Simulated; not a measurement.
# Mn3ZnAs, a composed functional: a self-consistent calculation at fixed positions

Program: an electronic-structure code (development build), plane waves with its own PAW datasets. The cell is a known structure type with other elements put in, at an estimated volume. It was generated, and needn't be a real material.

## Input

Lengths are in Å, energies in eV and positions fractional. Keys for the starting density, mixing and convergence are left out.

```yaml
crystal:
  lattice:
    - [4.148381, 0.0, 0.0]
    - [0.0, 4.148381, 0.0]
    - [0.0, 0.0, 4.148381]
  atoms:
    - { symbol: Mn, position: [0.0, 0.5, 0.5] }
    - { symbol: Mn, position: [0.5, 0.0, 0.5] }
    - { symbol: Mn, position: [0.5, 0.5, 0.0] }
    - { symbol: Zn, position: [0.0, 0.0, 0.0] }
    - { symbol: As, position: [0.5, 0.5, 0.5] }
kpoints:
  mp_grid: { grid: [3, 3, 3], shift: [0, 0, 0] }
magnetization:
  spin_polarized: false
scf:
  occupations: { method: fermi_dirac }
hamiltonian:
  pseudopotentials: { kind: paw }
  xc:
    exchange: hjs_pbesol
    correlation: pbesol
    exx: { coeff: 0.301, omega: 0.234 }
basis:
  ecutwfc: 420
```

## Result

The hybrid ran on the mesh above. Its free energy and density were then corrected to a 4×4×4 mesh, by adding the change that a PBEsol run showed between the two meshes.

- Free energy: -19746.8845 eV per cell, -3949.3769 eV per atom (its zero depends on the PAW datasets)
- Valence electrons: 72
- k-points at the start of the run: 4
- Spin: not polarised

Electrons near each atom are the smooth valence density's integral over a sphere (radii in Å: Mn 1.40, Zn 1.40, As 1.40). The spheres may overlap, only waves up to 11 Å⁻¹ are summed, and the values aren't ionic charges.

| Atom | Electrons |
|---|---|
| Mn 1 | 15.08 |
| Mn 2 | 15.08 |
| Mn 3 | 15.08 |
| Zn 4 | 11.04 |
| As 5 | 16.28 |

Long-wave Fourier components of the smooth valence density, as its integral over the cell times exp(-iG·r), in electrons:

| h k l | d, Å | Re | Im |
|---|---|---|---|
| 0 0 1 | 4.148 | -14.4 | 0.00 |
| 0 1 0 | 4.148 | -14.4 | 0.00 |
| 1 0 0 | 4.148 | -14.4 | 0.00 |
| 0 1 1 | 2.933 | 8.00 | 0.00 |
| 0 1 -1 | 2.933 | 8.00 | 0.00 |
| 1 0 1 | 2.933 | 8.00 | 0.00 |
| 1 0 -1 | 2.933 | 8.00 | 0.00 |
| 1 1 0 | 2.933 | 8.00 | 0.00 |
| 1 -1 0 | 2.933 | 8.00 | 0.00 |
| 1 1 1 | 2.395 | 25.3 | 0.00 |
| 1 1 -1 | 2.395 | 25.3 | 0.00 |
| 1 -1 1 | 2.395 | 25.3 | 0.00 |
| 1 -1 -1 | 2.395 | 25.3 | 0.00 |
| 0 0 2 | 2.074 | 37.3 | 0.00 |

This state isn't known to be the ground state.
